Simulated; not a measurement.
# CB2TbNi2, PBE: a self-consistent calculation at fixed positions

Program: an electronic-structure code (development build), plane waves with its own PAW datasets. The cell is a slab in vacuum. It was generated, and needn't be a real material.

## Input

Lengths are in Å, energies in eV and positions fractional. Keys for the starting density, mixing and convergence are left out.

```yaml
crystal:
  lattice:
    - [3.635574, 0.0, 0.0]
    - [1.811938, 5.615782, 0.0]
    - [0.0, 0.0, 13.763526]
  atoms:
    - { symbol: C, position: [0.929522, 0.190417, 0.230212] }
    - { symbol: B, position: [0.141131, 0.733058, 0.023317] }
    - { symbol: B, position: [0.834564, 0.41231, 0.201172] }
    - { symbol: Tb, position: [0.446195, 0.084564, 0.105388], spin: -6.0 }
    - { symbol: Ni, position: [0.210185, 0.633674, 0.171311], spin: 2.0 }
    - { symbol: Ni, position: [0.719113, 0.544548, 0.039438], spin: 2.0 }
kpoints:
  mp_grid: { grid: [5, 3, 1], shift: [0.5, 0.5, 0.0] }
magnetization:
  spin_polarized: true
scf:
  occupations: { method: fermi_dirac, width: 0.0254 }
hamiltonian:
  pseudopotentials: { kind: paw }
  xc: pbe
basis:
  ecutwfc: 420
```

## Result

- Free energy: -22180.4060 eV per cell, -3696.7343 eV per atom (its zero depends on the PAW datasets)
- Energy extrapolated to zero smearing: -22180.3999 eV per cell
- Valence electrons: 65
- k-points at the start of the run: 8
- Spin: collinear
- Total spin moment of the cell: about -5.1 μB

Electrons near each atom are the smooth valence density's integral over a sphere (radii in Å: C 1.06, B 1.15, Tb 1.40, Ni 1.38). The spheres may overlap, only waves up to 11 Å⁻¹ are summed, and the values aren't ionic charges. The spin moments are the program's own, from other spheres that don't overlap.

| Atom | Electrons | Spin moment, μB |
|---|---|---|
| C 1 | 3.89 | 0.03 |
| B 2 | 2.49 | 0.07 |
| B 3 | 3.47 | 0.00 |
| Tb 4 | 16.67 | -5.74 |
| Ni 5 | 17.48 | 0.21 |
| Ni 6 | 17.55 | 0.16 |

Long-wave Fourier components of the smooth valence density, as its integral over the cell times exp(-iG·r), in electrons:

| h k l | d, Å | Re | Im |
|---|---|---|---|
| 0 0 1 | 13.764 | 44.2 | -38.3 |
| 0 0 2 | 6.882 | 6.44 | -41.5 |
| 0 1 0 | 5.616 | -14.1 | 6.62 |
| 0 1 1 | 5.200 | -7.63 | 11.3 |
| 0 1 -1 | 5.200 | -13.3 | -0.24 |
| 0 0 3 | 4.588 | -11.1 | -19.5 |
| 0 1 2 | 4.351 | -0.52 | 6.12 |
| 0 1 -2 | 4.351 | -8.25 | -3.04 |
| 0 1 3 | 3.553 | -4.88 | -3.21 |
| 0 1 -3 | 3.553 | -4.01 | -0.55 |
| 1 0 0 | 3.460 | -6.79 | -2.66 |
| 1 1 0 | 3.458 | -2.44 | -2.37 |
| 0 0 4 | 3.441 | -5.06 | -2.96 |
| 1 0 1 | 3.356 | -17.7 | 4.54 |

This state isn't known to be the ground state. An open f shell has many self-consistent states, and a run often ends in a higher one.
